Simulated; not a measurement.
# Ag2Sc2Al4, PBEsol: a self-consistent calculation at fixed positions

Program: an electronic-structure code (development build), plane waves with its own PAW datasets. The cell is a known structure type with other elements put in, at an estimated volume. It was generated, and needn't be a real material.

## Input

Lengths are in Å, energies in eV and positions fractional. Keys for the starting density, mixing and convergence are left out.

```yaml
crystal:
  lattice:
    - [1.719428, 2.978136, 0.0]
    - [-1.719428, 2.978136, 0.0]
    - [0.0, 0.0, 13.174976]
  atoms:
    - { symbol: Ag, position: [0.3333, 0.3334, 0.25] }
    - { symbol: Ag, position: [0.6666, 0.6667, 0.75] }
    - { symbol: Sc, position: [0.0, 0.0, 0.0] }
    - { symbol: Sc, position: [0.0, 0.0, 0.5] }
    - { symbol: Al, position: [0.3333, 0.3334, 0.0818] }
    - { symbol: Al, position: [0.6666, 0.6667, 0.5818] }
    - { symbol: Al, position: [0.3333, 0.3334, 0.4182] }
    - { symbol: Al, position: [0.6667, 0.6667, 0.9182] }
kpoints:
  mp_grid: { grid: [6, 6, 2], shift: [0.0, 0.0, 0.0] }
magnetization:
  spin_polarized: false
scf:
  occupations: { method: fermi_dirac }
  lower_state_search: "off"
hamiltonian:
  pseudopotentials: { kind: paw }
  xc: pbesol
basis:
  ecutwfc: 420
```

## Result

- Free energy: -21349.7973 eV per cell, -2668.7247 eV per atom (its zero depends on the PAW datasets)
- Energy extrapolated to zero smearing: -21349.6997 eV per cell
- Valence electrons: 72
- k-points at the start of the run: 40
- Spin: not polarised

Electrons near each atom are the smooth valence density's integral over a sphere (radii in Å: Ag 1.40, Sc 1.40, Al 1.40). The spheres may overlap, only waves up to 11 Å⁻¹ are summed, and the values aren't ionic charges.

| Atom | Electrons |
|---|---|
| Ag 1 | 18.19 |
| Ag 2 | 18.19 |
| Sc 3 | 10.83 |
| Sc 4 | 10.83 |
| Al 5 | 2.91 |
| Al 6 | 2.91 |
| Al 7 | 2.91 |
| Al 8 | 2.91 |

Long-wave Fourier components of the smooth valence density, as its integral over the cell times exp(-iG·r), in electrons:

| h k l | d, Å | Re | Im |
|---|---|---|---|
| 0 0 2 | 6.588 | -10.7 | 0.00 |
| 0 0 4 | 3.294 | 39.8 | 0.00 |
| 0 1 0 | 2.978 | -0.79 | 0.00 |
| 1 0 0 | 2.978 | -0.79 | 0.00 |
| 1 1 0 | 2.978 | -0.79 | 0.00 |
| 0 1 1 | 2.905 | -22.0 | 0.01 |
| 0 1 -1 | 2.905 | 22.0 | -0.01 |
| 1 0 1 | 2.905 | -22.0 | -0.01 |
| 1 0 -1 | 2.905 | 22.0 | 0.01 |
| 1 1 1 | 2.905 | 22.0 | 0.00 |
| 1 1 -1 | 2.905 | -22.0 | 0.00 |
| 0 1 2 | 2.714 | 22.9 | 0.00 |
| 0 1 -2 | 2.714 | 22.9 | 0.00 |
| 1 0 2 | 2.714 | 22.9 | 0.00 |

This state isn't known to be the ground state.
